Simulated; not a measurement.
# Se6Mn2Zr2, r2SCAN: a self-consistent calculation at fixed positions

Program: an electronic-structure code (development build), plane waves with its own PAW datasets. The cell is a known structure type with other elements put in, at an estimated volume. It was generated, and needn't be a real material.

## Input

Lengths are in Å, energies in eV and positions fractional. Keys for the starting density, mixing and convergence are left out.

```yaml
crystal:
  lattice:
    - [3.851296, 0.0, 0.0]
    - [1.925648, -6.223698, 0.0]
    - [0.0, 0.0, -8.962518]
  atoms:
    - { symbol: Se, position: [0.08702, 0.82596, 0.75] }
    - { symbol: Se, position: [0.91298, 0.17404, 0.25] }
    - { symbol: Mn, position: [0.0, 0.0, 0.0] }
    - { symbol: Mn, position: [0.0, 0.0, 0.5] }
    - { symbol: Zr, position: [0.74949, 0.50102, 0.75] }
    - { symbol: Zr, position: [0.25051, 0.49898, 0.25] }
    - { symbol: Se, position: [0.35334, 0.29332, 0.93962] }
    - { symbol: Se, position: [0.64666, 0.70668, 0.43962] }
    - { symbol: Se, position: [0.64666, 0.70668, 0.06038] }
    - { symbol: Se, position: [0.35334, 0.29332, 0.56038] }
kpoints:
  mp_grid: { grid: [5, 3, 2], shift: [0.0, 0.5, 0.0] }
magnetization:
  spin_polarized: false
scf:
  occupations: { method: fermi_dirac }
  lower_state_search: "off"
hamiltonian:
  pseudopotentials: { kind: paw }
  xc: r2scan
basis:
  ecutwfc: 500
```

## Result

- Free energy: -49073.4095 eV per cell, -4907.3409 eV per atom (its zero depends on the PAW datasets)
- Energy extrapolated to zero smearing: -49073.1922 eV per cell
- Valence electrons: 150
- k-points at the start of the run: 16
- Spin: not polarised

Electrons near each atom are the smooth valence density's integral over a sphere (radii in Å: Se 1.40, Mn 1.40, Zr 1.40). The spheres may overlap, only waves up to 11 Å⁻¹ are summed, and the values aren't ionic charges.

| Atom | Electrons |
|---|---|
| Se 1 | 15.16 |
| Se 2 | 15.16 |
| Mn 3 | 14.21 |
| Mn 4 | 14.21 |
| Zr 5 | 9.72 |
| Zr 6 | 9.72 |
| Se 7 | 15.07 |
| Se 8 | 15.07 |
| Se 9 | 15.07 |
| Se 10 | 15.07 |

Long-wave Fourier components of the smooth valence density, as its integral over the cell times exp(-iG·r), in electrons:

| h k l | d, Å | Re | Im |
|---|---|---|---|
| 0 1 0 | 6.224 | 5.41 | 0.00 |
| 0 1 1 | 5.112 | -5.05 | 0.00 |
| 0 1 -1 | 5.112 | 5.05 | 0.00 |
| 0 0 2 | 4.481 | 20.4 | 0.00 |
| 1 0 0 | 3.679 | 14.3 | 0.00 |
| 1 1 0 | 3.679 | 14.3 | 0.00 |
| 0 1 2 | 3.637 | 16.3 | 0.00 |
| 0 1 -2 | 3.637 | 16.3 | 0.00 |
| 1 0 1 | 3.404 | 12.9 | 0.00 |
| 1 0 -1 | 3.404 | -12.9 | 0.00 |
| 1 1 1 | 3.404 | -12.9 | 0.00 |
| 1 1 -1 | 3.404 | 12.9 | 0.00 |
| 0 2 0 | 3.112 | -17.7 | 0.00 |
| 0 2 1 | 2.940 | -25.6 | 0.00 |

This state isn't known to be the ground state.
